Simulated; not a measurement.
# HoCu5, PBE: a self-consistent calculation at fixed positions

Program: an electronic-structure code (development build), plane waves with its own PAW datasets. The cell is strained, with displaced atoms. It was generated, and needn't be a real material.

## Input

Lengths are in Å, energies in eV and positions fractional. Keys for the starting density, mixing and convergence are left out.

```yaml
crystal:
  lattice:
    - [4.940136, 0.016896, -0.055836]
    - [-2.455435, 4.173877, -0.036825]
    - [-0.045209, -0.06053, 3.907868]
  atoms:
    - { symbol: Ho, position: [0.008961, 0.979779, 0.96073] }
    - { symbol: Cu, position: [0.200187, 0.580397, 0.000836] }
    - { symbol: Cu, position: [0.635677, 0.377633, 0.051129] }
    - { symbol: Cu, position: [0.569009, 0.051357, 0.495167] }
    - { symbol: Cu, position: [0.435241, 0.480343, 0.507522] }
    - { symbol: Cu, position: [0.996652, 0.548064, 0.453489] }
kpoints:
  mp_grid: { grid: [4, 4, 5], shift: [0.5, 0.5, 0.5] }
magnetization:
  spin_polarized: false
scf:
  occupations: { method: fermi_dirac }
  lower_state_search: "off"
hamiltonian:
  pseudopotentials: { kind: paw }
  xc: pbe
basis:
  ecutwfc: 420
```

## Result

- Free energy: -44441.1633 eV per cell, -7406.8606 eV per atom (its zero depends on the PAW datasets)
- Energy extrapolated to zero smearing: -44440.7980 eV per cell
- Valence electrons: 116
- k-points at the start of the run: 40
- Spin: not polarised

Electrons near each atom are the smooth valence density's integral over a sphere (radii in Å: Ho 1.40, Cu 1.40). The spheres may overlap, only waves up to 11 Å⁻¹ are summed, and the values aren't ionic charges.

| Atom | Electrons |
|---|---|
| Ho 1 | 19.20 |
| Cu 2 | 19.27 |
| Cu 3 | 19.19 |
| Cu 4 | 18.78 |
| Cu 5 | 19.00 |
| Cu 6 | 19.44 |

Long-wave Fourier components of the smooth valence density, as the integral over the cell of the density times exp(-iG·r), in electrons:

| h k l | d, Å | Re | Im |
|---|---|---|---|
| 1 0 0 | 4.264 | -2.96 | -3.46 |
| 1 -1 0 | 4.241 | -12.9 | -7.00 |
| 0 1 0 | 4.181 | -26.4 | -3.75 |
| 0 0 1 | 3.906 | -0.83 | -5.68 |
| 1 0 -1 | 2.932 | 16.8 | -6.63 |
| 0 1 -1 | 2.899 | 6.49 | -8.05 |
| 1 -1 -1 | 2.878 | 20.3 | -15.8 |
| 1 -1 1 | 2.867 | 9.60 | 1.11 |
| 1 0 1 | 2.831 | 24.5 | -2.90 |
| 0 1 1 | 2.811 | 1.69 | 10.6 |
| 2 -1 0 | 2.470 | 16.0 | -2.36 |
| 1 1 0 | 2.434 | 16.2 | 31.6 |
| 1 -2 0 | 2.421 | 18.0 | 4.97 |
| 2 0 0 | 2.132 | 26.6 | -19.8 |

This state isn't known to be the ground state. Spin polarisation was switched off, and a magnetic state may lie much lower.
